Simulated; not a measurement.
# Ir2As2, PBE +U: a self-consistent calculation at fixed positions

Program: an electronic-structure code (development build), plane waves with its own PAW datasets. The cell is a known structure type with other elements put in, at an estimated volume. It was generated, and needn't be a real material.

## Input

Lengths are in Å, energies in eV and positions fractional. Keys for the starting density, mixing and convergence are left out.

```yaml
crystal:
  lattice:
    - [5.30415948, 2.65207974, 2.65207974]
    - [2.65207974, 5.30415948, 2.65207974]
    - [2.65207974, 2.65207974, 5.30415948]
  atoms:
    - { symbol: Ir, position: [0.0, 0.0, 0.0], spin: 4.0 }
    - { symbol: Ir, position: [0.5, 0.5, 0.5], spin: 4.0 }
    - { symbol: As, position: [0.25, 0.25, 0.25] }
    - { symbol: As, position: [0.75, 0.75, 0.75] }
kpoints:
  mp_grid: { grid: [6, 6, 6], shift: [0.5, 0.5, 0.5] }
magnetization:
  spin_polarized: true
scf:
  occupations: { method: gaussian, width: 0.0949 }
hamiltonian:
  pseudopotentials: { kind: paw }
  xc: pbe
  hubbard:
    projectors: all-electron-ortho-atomic
    sites: [{ species: Ir, l: d, u_eff: 1.85 }]
basis:
  ecutwfc: 420
```

## Result

- Free energy: -33578.9207 eV per cell, -8394.7302 eV per atom (its zero depends on the PAW datasets)
- Energy extrapolated to zero smearing: -33578.9181 eV per cell
- Valence electrons: 64
- k-points at the start of the run: 28
- Spin: collinear, with every site's spin moment under 0.01 μB

Electrons near each atom are the smooth valence density's integral over a sphere (radii in Å: Ir 1.40, As 1.40). The spheres may overlap, only waves up to 11 Å⁻¹ are summed, and the values aren't ionic charges.

| Atom | Electrons |
|---|---|
| Ir 1 | 15.88 |
| Ir 2 | 15.88 |
| As 3 | 14.06 |
| As 4 | 14.06 |

Long-wave Fourier components of the smooth valence density, as its integral over the cell times exp(-iG·r), in electrons:

| h k l | d, Å | Re | Im |
|---|---|---|---|
| 0 1 1 | 3.062 | 0.17 | 0.00 |
| 1 0 1 | 3.062 | 0.17 | 0.00 |
| 1 1 0 | 3.062 | 0.17 | 0.00 |
| 2 2 2 | 3.062 | 0.16 | 0.00 |
| 1 2 1 | 2.652 | 35.6 | 0.00 |
| 2 1 1 | 2.652 | 35.6 | 0.00 |
| 1 1 2 | 2.652 | 35.6 | 0.00 |
| 1 -1 0 | 1.875 | 23.5 | 0.00 |
| 3 3 2 | 1.875 | 23.5 | 0.00 |
| 2 3 3 | 1.875 | 23.5 | 0.00 |
| 0 1 -1 | 1.875 | 23.5 | 0.00 |
| 1 0 -1 | 1.875 | 23.5 | 0.00 |
| 3 2 3 | 1.875 | 23.5 | 0.00 |
| 0 2 0 | 1.599 | -4.18 | 0.00 |

This state isn't known to be the ground state.
